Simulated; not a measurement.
# Mn4Cl8, a composed functional: a self-consistent calculation at fixed positions

Program: an electronic-structure code (development build), plane waves with its own PAW datasets. The cell is a known structure type with other elements put in, at an estimated volume. It was generated, and needn't be a real material.

## Input

Lengths are in Å, energies in eV and positions fractional. Keys for the starting density, mixing and convergence are left out.

```yaml
crystal:
  lattice:
    - [12.42034143, 0.0, 0.0]
    - [0.0, 3.83563461, 0.0]
    - [0.0, 0.0, 6.05641384]
  atoms:
    - { symbol: Mn, position: [0.1332, 0.25, 0.0258] }
    - { symbol: Mn, position: [0.3668, 0.75, 0.5258] }
    - { symbol: Mn, position: [0.6332, 0.25, 0.4742] }
    - { symbol: Mn, position: [0.8668, 0.75, 0.9742] }
    - { symbol: Cl, position: [0.9655, 0.25, 0.7838] }
    - { symbol: Cl, position: [0.5345, 0.75, 0.2838] }
    - { symbol: Cl, position: [0.4655, 0.25, 0.7162] }
    - { symbol: Cl, position: [0.0345, 0.75, 0.2162] }
    - { symbol: Cl, position: [0.2796, 0.25, 0.3201] }
    - { symbol: Cl, position: [0.2204, 0.75, 0.8201] }
    - { symbol: Cl, position: [0.7796, 0.25, 0.1799] }
    - { symbol: Cl, position: [0.7204, 0.75, 0.6799] }
kpoints:
  mp_grid: { grid: [2, 5, 3], shift: [0.0, 0.5, 0.0] }
magnetization:
  spin_polarized: false
scf:
  occupations: { method: fermi_dirac, width: 0.0641 }
  lower_state_search: "off"
hamiltonian:
  pseudopotentials: { kind: paw }
  xc: { exchange: rpbe, correlation: pbe }
basis:
  ecutwfc: 420
```

## Result

- Free energy: -24282.3724 eV per cell, -2023.5310 eV per atom (its zero depends on the PAW datasets)
- Energy extrapolated to zero smearing: -24282.1590 eV per cell
- Valence electrons: 116
- k-points at the start of the run: 12
- Spin: not polarised

Electrons near each atom are the smooth valence density's integral over a sphere (radii in Å: Mn 1.40, Cl 1.28). The spheres may overlap, only waves up to 11 Å⁻¹ are summed, and the values aren't ionic charges.

| Atom | Electrons |
|---|---|
| Mn 1 | 14.01 |
| Mn 2 | 14.01 |
| Mn 3 | 14.01 |
| Mn 4 | 14.01 |
| Cl 5 | 6.18 |
| Cl 6 | 6.18 |
| Cl 7 | 6.18 |
| Cl 8 | 6.18 |
| Cl 9 | 6.20 |
| Cl 10 | 6.20 |
| Cl 11 | 6.20 |
| Cl 12 | 6.20 |

Long-wave Fourier components of the smooth valence density, as its integral over the cell times exp(-iG·r), in electrons:

| h k l | d, Å | Re | Im |
|---|---|---|---|
| 2 0 0 | 6.210 | -6.08 | 0.00 |
| 1 0 1 | 5.444 | 40.9 | 0.00 |
| 1 0 -1 | 5.444 | 40.9 | 0.00 |
| 2 0 1 | 4.336 | -9.43 | 0.00 |
| 2 0 -1 | 4.336 | 9.43 | 0.00 |
| 3 0 1 | 3.418 | -36.1 | 0.00 |
| 3 0 -1 | 3.418 | -36.1 | 0.00 |
| 2 1 0 | 3.263 | -30.9 | 0.00 |
| 2 -1 0 | 3.263 | 30.9 | 0.00 |
| 0 1 1 | 3.240 | -5.92 | 0.00 |
| 0 1 -1 | 3.240 | 5.92 | 0.00 |
| 1 1 1 | 3.135 | -24.1 | 0.00 |
| 1 1 -1 | 3.135 | -24.1 | 0.00 |
| 1 -1 1 | 3.135 | 24.1 | 0.00 |

This state isn't known to be the ground state.
